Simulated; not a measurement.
# O3Co3, LDA +U: a self-consistent calculation at fixed positions

Program: an electronic-structure code (development build), plane waves with its own PAW datasets. The cell is a slab in vacuum. It was generated, and needn't be a real material.

## Input

Lengths are in Å, energies in eV and positions fractional. Keys for the starting density, mixing and convergence are left out.

```yaml
crystal:
  lattice:
    - [2.929499, 0.0, 0.0]
    - [0.018502, 2.940362, 0.0]
    - [0.0, 0.0, 19.456478]
  atoms:
    - { symbol: O, position: [0.291932, 0.797207, 0.043667] }
    - { symbol: O, position: [0.765854, 0.185415, 0.151862] }
    - { symbol: O, position: [0.267921, 0.728473, 0.264797] }
    - { symbol: Co, position: [0.794948, 0.275318, 0.059814], spin: 3.0 }
    - { symbol: Co, position: [0.301083, 0.685639, 0.164072], spin: 3.0 }
    - { symbol: Co, position: [0.767303, 0.248362, 0.266867], spin: -3.0 }
kpoints:
  mp_grid: { grid: [6, 6, 1], shift: [0.0, 0.5, 0.0] }
magnetization:
  spin_polarized: true
scf:
  occupations: { method: fermi_dirac }
hamiltonian:
  pseudopotentials: { kind: paw }
  xc: lda
  hubbard:
    projectors: all-electron-ortho-atomic
    sites: [{ species: Co, l: d, u: 6.52, j: 0.54 }]
basis:
  ecutwfc: 420
```

## Result

- Free energy: -16843.1753 eV per cell, -2807.1959 eV per atom (its zero depends on the PAW datasets)
- Energy extrapolated to zero smearing: -16843.1654 eV per cell
- Valence electrons: 69
- k-points at the start of the run: 18
- Spin: collinear
- Total spin moment of the cell: about 3.0 μB

Electrons near each atom are the smooth valence density's integral over a sphere (radii in Å: O 0.95, Co 1.39). The spheres may overlap, only waves up to 11 Å⁻¹ are summed, and the values aren't ionic charges. The spin moments are the program's own, from other spheres that don't overlap.

| Atom | Electrons | Spin moment, μB |
|---|---|---|
| O 1 | 5.62 | 0.15 |
| O 2 | 5.80 | 0.12 |
| O 3 | 5.71 | -0.07 |
| Co 4 | 16.87 | 2.39 |
| Co 5 | 16.79 | 2.50 |
| Co 6 | 16.43 | -2.51 |

Long-wave Fourier components of the smooth valence density, as its integral over the cell times exp(-iG·r), in electrons:

| h k l | d, Å | Re | Im |
|---|---|---|---|
| 0 0 1 | 19.456 | 31.2 | -49.7 |
| 0 0 2 | 9.728 | -14.4 | -29.7 |
| 0 0 3 | 6.486 | -4.04 | -0.31 |
| 0 0 4 | 4.864 | 9.58 | -11.9 |
| 0 0 5 | 3.891 | -6.27 | -17.1 |
| 0 0 6 | 3.243 | -6.09 | -0.78 |
| 0 1 0 | 2.940 | -4.21 | -8.50 |
| 1 0 0 | 2.929 | -0.37 | 7.95 |
| 0 1 1 | 2.907 | -6.74 | 0.74 |
| 0 1 -1 | 2.907 | 2.78 | -6.37 |
| 1 0 1 | 2.897 | 4.66 | 3.71 |
| 1 0 -1 | 2.897 | -4.22 | 1.30 |
| 0 1 2 | 2.815 | 3.57 | 1.70 |
| 0 1 -2 | 2.815 | 0.07 | -4.59 |

This state isn't known to be the ground state.
